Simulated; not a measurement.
# Au8Tl4Rb2, a composed functional: a self-consistent calculation at fixed positions

Program: an electronic-structure code (development build), plane waves with its own PAW datasets. The cell is a known structure type with other elements put in, at an estimated volume. It was generated, and needn't be a real material.

## Input

Lengths are in Å, energies in eV and positions fractional. Keys for the starting density, mixing and convergence are left out.

```yaml
crystal:
  lattice:
    - [-4.474725, 4.474725, 4.190437]
    - [4.474725, -4.474725, 4.190437]
    - [4.474725, 4.474725, -4.190437]
  atoms:
    - { symbol: Au, position: [0.98644, 0.48644, 0.80394] }
    - { symbol: Au, position: [0.48644, 0.6825, 0.5] }
    - { symbol: Au, position: [0.6825, 0.1825, 0.19606] }
    - { symbol: Au, position: [0.1825, 0.98644, 0.5] }
    - { symbol: Au, position: [0.51356, 0.3175, 0.5] }
    - { symbol: Au, position: [0.01356, 0.51356, 0.19606] }
    - { symbol: Au, position: [0.8175, 0.01356, 0.5] }
    - { symbol: Au, position: [0.3175, 0.8175, 0.80394] }
    - { symbol: Tl, position: [0.641, 0.141, 0.782] }
    - { symbol: Tl, position: [0.141, 0.359, 0.5] }
    - { symbol: Tl, position: [0.359, 0.859, 0.218] }
    - { symbol: Tl, position: [0.859, 0.641, 0.5] }
    - { symbol: Rb, position: [0.25, 0.25, 0.0] }
    - { symbol: Rb, position: [0.75, 0.75, 0.0] }
kpoints:
  mp_grid: { grid: [3, 3, 3], shift: [0.0, 0.0, 0.0] }
magnetization:
  spin_polarized: false
scf:
  occupations: { method: cold, width: 0.0289 }
  lower_state_search: "off"
hamiltonian:
  pseudopotentials: { kind: paw }
  xc: { exchange: { rpw86: 0.69, b88: 0.31 }, correlation: lda }
basis:
  ecutwfc: 420
```

## Result

- Free energy: -159598.7886 eV per cell, -11399.9135 eV per atom (its zero depends on the PAW datasets)
- Energy extrapolated to zero smearing: -159598.7876 eV per cell
- Valence electrons: 222
- k-points at the start of the run: 6
- Spin: not polarised

Electrons near each atom are the smooth valence density's integral over a sphere (radii in Å: Au 1.40, Tl 1.40, Rb 1.40). The spheres may overlap, only waves up to 11 Å⁻¹ are summed, and the values aren't ionic charges.

| Atom | Electrons |
|---|---|
| Au 1 | 17.91 |
| Au 2 | 17.91 |
| Au 3 | 17.91 |
| Au 4 | 17.91 |
| Au 5 | 17.91 |
| Au 6 | 17.91 |
| Au 7 | 17.91 |
| Au 8 | 17.91 |
| Tl 9 | 11.41 |
| Tl 10 | 11.41 |
| Tl 11 | 11.41 |
| Tl 12 | 11.41 |
| Rb 13 | 7.50 |
| Rb 14 | 7.50 |

Long-wave Fourier components of the smooth valence density, as its integral over the cell times exp(-iG·r), in electrons:

| h k l | d, Å | Re | Im |
|---|---|---|---|
| 0 0 1 | 6.328 | -48.5 | 0.00 |
| 1 -1 0 | 6.328 | -48.5 | 0.00 |
| 1 -1 1 | 4.475 | -36.1 | 0.00 |
| 1 -1 -1 | 4.475 | -36.1 | 0.00 |
| 1 1 -1 | 4.190 | -32.6 | 0.00 |
| 0 1 1 | 3.612 | -17.2 | 0.00 |
| 0 1 -2 | 3.612 | 17.2 | 0.00 |
| 1 0 1 | 3.612 | 17.2 | 0.00 |
| 1 0 -2 | 3.612 | -17.2 | 0.00 |
| 1 -2 0 | 3.612 | 17.2 | 0.00 |
| 1 -2 1 | 3.612 | -17.2 | 0.00 |
| 2 -1 0 | 3.612 | -17.2 | 0.00 |
| 2 -1 -1 | 3.612 | 17.2 | 0.00 |
| 0 2 -1 | 3.494 | -5.65 | 0.00 |

This state isn't known to be the ground state.
